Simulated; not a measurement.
# N4Ce2Sr2, PBE +U: a self-consistent calculation at fixed positions

Program: an electronic-structure code (development build), plane waves with its own PAW datasets. The cell matches entry 1532026 of the Crystallography Open Database, at 1.018 times its volume per atom.

## Input

Lengths are in Å, energies in eV and positions fractional. Keys for the starting density, mixing and convergence are left out.

```yaml
crystal:
  lattice:
    - [1.82149116, -1.05164485, 12.04201899]
    - [-1.82149116, 1.05163479, 6.02100949]
    - [1.82149116, 3.15491443, 0.0]
  atoms:
    - { symbol: "N", position: [0.2361, 0.2361, 0.0] }
    - { symbol: "N", position: [0.7361, 0.2361, 0.5] }
    - { symbol: "N", position: [0.2639, 0.7639, 0.5] }
    - { symbol: "N", position: [0.7639, 0.7639, 0.0] }
    - { symbol: Ce, position: [0.0, 0.5, 0.5] }
    - { symbol: Ce, position: [0.5, 0.5, 0.0] }
    - { symbol: Sr, position: [0.0, 0.0, 0.0] }
    - { symbol: Sr, position: [0.5, 0.0, 0.5] }
kpoints:
  mp_grid: { grid: [3, 6, 5], shift: [0.5, 0.0, 0.5] }
magnetization:
  spin_polarized: true
scf:
  occupations: { method: gaussian, width: 0.2807 }
hamiltonian:
  pseudopotentials: { kind: paw }
  xc: pbe
  hubbard:
    projectors: all-electron-ortho-atomic
    sites: [{ species: Ce, l: f, u_eff: 5.12 }]
basis:
  ecutwfc: 420
```

## Result

- Free energy: -21781.0726 eV per cell, -2722.6341 eV per atom (its zero depends on the PAW datasets)
- Energy extrapolated to zero smearing: -21781.0724 eV per cell
- Valence electrons: 64
- k-points at the start of the run: 30
- Spin: collinear, with every site's spin moment under 0.01 μB

Electrons near each atom are the smooth valence density's integral over a sphere (radii in Å: N 1.02, Ce 1.40, Sr 1.40). The spheres may overlap, only waves up to 11 Å⁻¹ are summed, and the values aren't ionic charges.

| Atom | Electrons |
|---|---|
| N 1 | 4.76 |
| N 2 | 4.76 |
| N 3 | 4.76 |
| N 4 | 4.76 |
| Ce 5 | 9.35 |
| Ce 6 | 9.35 |
| Sr 7 | 8.14 |
| Sr 8 | 8.14 |

Long-wave Fourier components of the smooth valence density, as its integral over the cell times exp(-iG·r), in electrons:

| h k l | d, Å | Re | Im |
|---|---|---|---|
| 2 1 0 | 6.021 | -7.39 | 0.00 |
| 0 1 0 | 3.108 | 1.59 | 0.00 |
| 1 0 -1 | 3.108 | 1.59 | 0.00 |
| 1 0 1 | 3.108 | 1.59 | 0.00 |
| 4 2 0 | 3.010 | 6.04 | 0.00 |
| 2 0 0 | 2.978 | 4.31 | 0.00 |
| 1 1 -1 | 2.978 | 4.31 | 0.00 |
| 1 1 1 | 2.978 | 4.31 | 0.00 |
| 3 1 -1 | 2.586 | 25.8 | 0.00 |
| 3 1 1 | 2.586 | 25.8 | 0.00 |
| 2 2 0 | 2.586 | 25.8 | 0.00 |
| 4 1 0 | 2.376 | 5.89 | 0.00 |
| 3 2 -1 | 2.376 | 5.89 | 0.00 |
| 3 2 1 | 2.376 | 5.89 | 0.00 |

This state isn't known to be the ground state. An open f shell has many self-consistent states, and a run often ends in a higher one.
